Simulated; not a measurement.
# FLi2Au, HSE06: a self-consistent calculation at fixed positions

Program: an electronic-structure code (development build), plane waves with its own PAW datasets. The cell is a known structure type with other elements put in, then strained and with its atoms displaced. It was generated, and needn't be a real material.

## Input

Lengths are in Å, energies in eV and positions fractional. Keys for the starting density, mixing and convergence are left out.

```yaml
crystal:
  lattice:
    - [0.005325, 2.96643, 2.9697]
    - [2.973654, 0.002281, 2.972744]
    - [2.981152, 2.976972, -0.005217]
  atoms:
    - { symbol: F, position: [0.052679, 0.947024, 0.009086] }
    - { symbol: Li, position: [0.260148, 0.264033, 0.206235] }
    - { symbol: Au, position: [0.711124, 0.78621, 0.751793] }
    - { symbol: Li, position: [0.448578, 0.50631, 0.48769] }
kpoints:
  mp_grid: { grid: [3, 3, 3], shift: [0, 0, 0] }
magnetization:
  spin_polarized: false
scf:
  occupations: { method: fermi_dirac }
hamiltonian:
  pseudopotentials: { kind: paw }
  xc: hse06
basis:
  ecutwfc: 420
```

## Result

The hybrid ran on the mesh above. Its free energy and density were then corrected to a 5×5×5 mesh, by adding the change that a PBE run showed between the two meshes.

- Free energy: -14369.9257 eV per cell, -3592.4814 eV per atom (its zero depends on the PAW datasets)
- Valence electrons: 32
- k-points at the start of the run: 14
- Spin: not polarised

Electrons near each atom are the smooth valence density's integral over a sphere (radii in Å: F 0.96, Li 1.40, Au 1.40). The spheres may overlap, only waves up to 11 Å⁻¹ are summed, and the values aren't ionic charges.

| Atom | Electrons |
|---|---|
| F 1 | 6.68 |
| Li 2 | 2.57 |
| Au 3 | 17.93 |
| Li 4 | 2.99 |

Long-wave Fourier components of the smooth valence density, as its integral over the cell times exp(-iG·r), in electrons:

| h k l | d, Å | Re | Im |
|---|---|---|---|
| 0 0 1 | 3.442 | 4.55 | 10.8 |
| 1 1 1 | 3.434 | 3.77 | -12.2 |
| 0 1 0 | 3.430 | 6.32 | 12.9 |
| 1 0 0 | 3.426 | 0.42 | 8.26 |
| 0 1 1 | 2.975 | -6.01 | 3.94 |
| 1 1 0 | 2.974 | -6.21 | 0.64 |
| 1 0 1 | 2.970 | -6.36 | -4.36 |
| 1 1 2 | 2.107 | 14.7 | 0.73 |
| 0 1 -1 | 2.105 | 14.3 | -0.79 |
| 1 0 -1 | 2.104 | 14.4 | 0.68 |
| 1 2 1 | 2.102 | 14.5 | -0.01 |
| 2 1 1 | 2.099 | 14.0 | 1.39 |
| 1 -1 0 | 2.097 | 13.0 | 1.49 |
| 0 1 2 | 1.796 | 0.01 | -3.76 |

This state isn't known to be the ground state.
